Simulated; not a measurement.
# Co2Cu2Se10Rb2, PBE: a self-consistent calculation at fixed positions

Program: an electronic-structure code (development build), plane waves with its own PAW datasets. The cell is a known structure type with other elements put in, at an estimated volume. It was generated, and needn't be a real material.

## Input

Lengths are in Å, energies in eV and positions fractional. Keys for the starting density, mixing and convergence are left out.

```yaml
crystal:
  lattice:
    - [6.230853, 0.0, 0.0]
    - [0.0, 7.241261, 0.0]
    - [-1.905945, 0.0, 8.756117]
  atoms:
    - { symbol: Co, position: [0.5, 0.0, 0.5] }
    - { symbol: Co, position: [0.5, 0.5, 0.5] }
    - { symbol: Cu, position: [0.1108, 0.25, 0.6099] }
    - { symbol: Cu, position: [0.8892, 0.75, 0.3901] }
    - { symbol: Se, position: [0.724, 0.25, 0.6359] }
    - { symbol: Se, position: [0.276, 0.75, 0.3641] }
    - { symbol: Se, position: [0.7088, 0.25, 0.8933] }
    - { symbol: Se, position: [0.2912, 0.75, 0.1067] }
    - { symbol: Se, position: [0.0432, 0.75, 0.6597] }
    - { symbol: Se, position: [0.9568, 0.25, 0.3403] }
    - { symbol: Se, position: [0.3115, 0.9874, 0.7129] }
    - { symbol: Se, position: [0.6885, 0.4874, 0.2871] }
    - { symbol: Se, position: [0.6885, 0.0126, 0.2871] }
    - { symbol: Se, position: [0.3115, 0.5126, 0.7129] }
    - { symbol: Rb, position: [0.2553, 0.25, 0.0493] }
    - { symbol: Rb, position: [0.7447, 0.75, 0.9507] }
kpoints:
  mp_grid: { grid: [3, 3, 2], shift: [0.0, 0.5, 0.5] }
magnetization:
  spin_polarized: false
scf:
  occupations: { method: cold, width: 0.0514 }
  lower_state_search: "off"
hamiltonian:
  pseudopotentials: { kind: paw }
  xc: pbe
basis:
  ecutwfc: 420
```

## Result

- Free energy: -84732.1886 eV per cell, -5295.7618 eV per atom (its zero depends on the PAW datasets)
- Energy extrapolated to zero smearing: -84732.1834 eV per cell
- Valence electrons: 250
- k-points at the start of the run: 6
- Spin: not polarised

Electrons near each atom are the smooth valence density's integral over a sphere (radii in Å: Co 1.39, Cu 1.40, Se 1.40, Rb 1.40). The spheres may overlap, only waves up to 11 Å⁻¹ are summed, and the values aren't ionic charges.

| Atom | Electrons |
|---|---|
| Co 1 | 16.49 |
| Co 2 | 16.49 |
| Cu 3 | 18.72 |
| Cu 4 | 18.72 |
| Se 5 | 15.11 |
| Se 6 | 15.11 |
| Se 7 | 14.99 |
| Se 8 | 14.99 |
| Se 9 | 15.08 |
| Se 10 | 15.08 |
| Se 11 | 15.07 |
| Se 12 | 15.07 |
| Se 13 | 15.07 |
| Se 14 | 15.07 |
| Rb 15 | 7.45 |
| Rb 16 | 7.45 |

Long-wave Fourier components of the smooth valence density, as its integral over the cell times exp(-iG·r), in electrons:

| h k l | d, Å | Re | Im |
|---|---|---|---|
| 0 0 1 | 8.756 | -71.9 | 0.00 |
| 1 0 0 | 6.088 | -10.8 | 0.00 |
| 1 0 -1 | 5.587 | -31.7 | 0.00 |
| 0 1 1 | 5.580 | 28.8 | 0.00 |
| 0 1 -1 | 5.580 | -28.8 | 0.00 |
| 1 1 0 | 4.660 | 29.3 | 0.00 |
| 1 -1 0 | 4.660 | -29.3 | 0.00 |
| 1 0 1 | 4.564 | 25.6 | 0.00 |
| 1 1 -1 | 4.423 | 14.1 | 0.00 |
| 1 -1 -1 | 4.423 | -14.1 | 0.00 |
| 0 0 2 | 4.378 | -10.0 | 0.00 |
| 1 0 -2 | 3.978 | 35.1 | 0.00 |
| 1 1 1 | 3.861 | -5.88 | 0.00 |
| 1 -1 1 | 3.861 | 5.88 | 0.00 |

This state isn't known to be the ground state.
